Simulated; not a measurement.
# SbP2O8Rb, PBE: a self-consistent calculation at fixed positions

Program: an electronic-structure code (development build), plane waves with its own PAW datasets. The cell is a known structure type with other elements put in, then strained and with its atoms displaced. It was generated, and needn't be a real material.

## Input

Lengths are in Å, energies in eV and positions fractional. Keys for the starting density, mixing and convergence are left out.

```yaml
crystal:
  lattice:
    - [4.794179, -0.019492, 0.041398]
    - [-2.41397, 4.377653, -0.01475]
    - [0.079164, 0.013135, 9.207471]
  atoms:
    - { symbol: Sb, position: [0.007251, 0.00313, 0.501412] }
    - { symbol: P, position: [0.339674, 0.661698, 0.683438] }
    - { symbol: P, position: [0.680934, 0.323727, 0.307007] }
    - { symbol: O, position: [0.336179, 0.67916, 0.84701] }
    - { symbol: O, position: [0.67301, 0.338039, 0.147738] }
    - { symbol: O, position: [0.339956, 0.023849, 0.376521] }
    - { symbol: O, position: [0.96739, 0.312565, 0.370125] }
    - { symbol: O, position: [0.725651, 0.669359, 0.364639] }
    - { symbol: O, position: [0.647494, 0.943481, 0.629486] }
    - { symbol: O, position: [0.048442, 0.696652, 0.622832] }
    - { symbol: O, position: [0.282419, 0.35169, 0.62248] }
    - { symbol: Rb, position: [0.002798, 0.008302, 0.011031] }
kpoints:
  mp_grid: { grid: [4, 4, 2], shift: [0.0, 0.5, 0.5] }
magnetization:
  spin_polarized: false
scf:
  occupations: { method: fermi_dirac }
  lower_state_search: "off"
hamiltonian:
  pseudopotentials: { kind: paw }
  xc: pbe
basis:
  ecutwfc: 420
```

## Result

- Free energy: -15805.6405 eV per cell, -1317.1367 eV per atom (its zero depends on the PAW datasets)
- Energy extrapolated to zero smearing: -15805.6405 eV per cell
- Valence electrons: 82
- k-points at the start of the run: 16
- Spin: not polarised

Electrons near each atom are the smooth valence density's integral over a sphere (radii in Å: Sb 1.40, P 1.39, O 0.95, Rb 1.40). The spheres may overlap, only waves up to 11 Å⁻¹ are summed, and the values aren't ionic charges.

| Atom | Electrons |
|---|---|
| Sb 1 | 13.87 |
| P 2 | 9.57 |
| P 3 | 8.66 |
| O 4 | 5.85 |
| O 5 | 5.89 |
| O 6 | 5.82 |
| O 7 | 5.92 |
| O 8 | 5.78 |
| O 9 | 5.95 |
| O 10 | 5.89 |
| O 11 | 5.96 |
| Rb 12 | 7.43 |

Long-wave Fourier components of the smooth valence density, as its integral over the cell times exp(-iG·r), in electrons:

| h k l | d, Å | Re | Im |
|---|---|---|---|
| 0 0 1 | 9.206 | -26.5 | -0.76 |
| 0 0 2 | 4.603 | 8.88 | -1.39 |
| 0 1 0 | 4.368 | 9.72 | 1.29 |
| 1 -1 0 | 4.217 | 8.09 | 0.81 |
| 1 0 0 | 4.188 | 11.1 | -0.98 |
| 0 1 1 | 3.951 | -21.0 | -1.23 |
| 0 1 -1 | 3.942 | 6.24 | -0.92 |
| 1 -1 1 | 3.854 | -21.3 | -0.45 |
| 1 0 1 | 3.836 | 5.54 | 0.08 |
| 1 -1 -1 | 3.814 | 7.29 | -0.10 |
| 1 0 -1 | 3.789 | -22.4 | 2.97 |
| 0 1 2 | 3.173 | 13.4 | -0.59 |
| 0 1 -2 | 3.164 | 18.8 | -1.30 |
| 1 -1 2 | 3.131 | 14.7 | -2.02 |

This state isn't known to be the ground state.
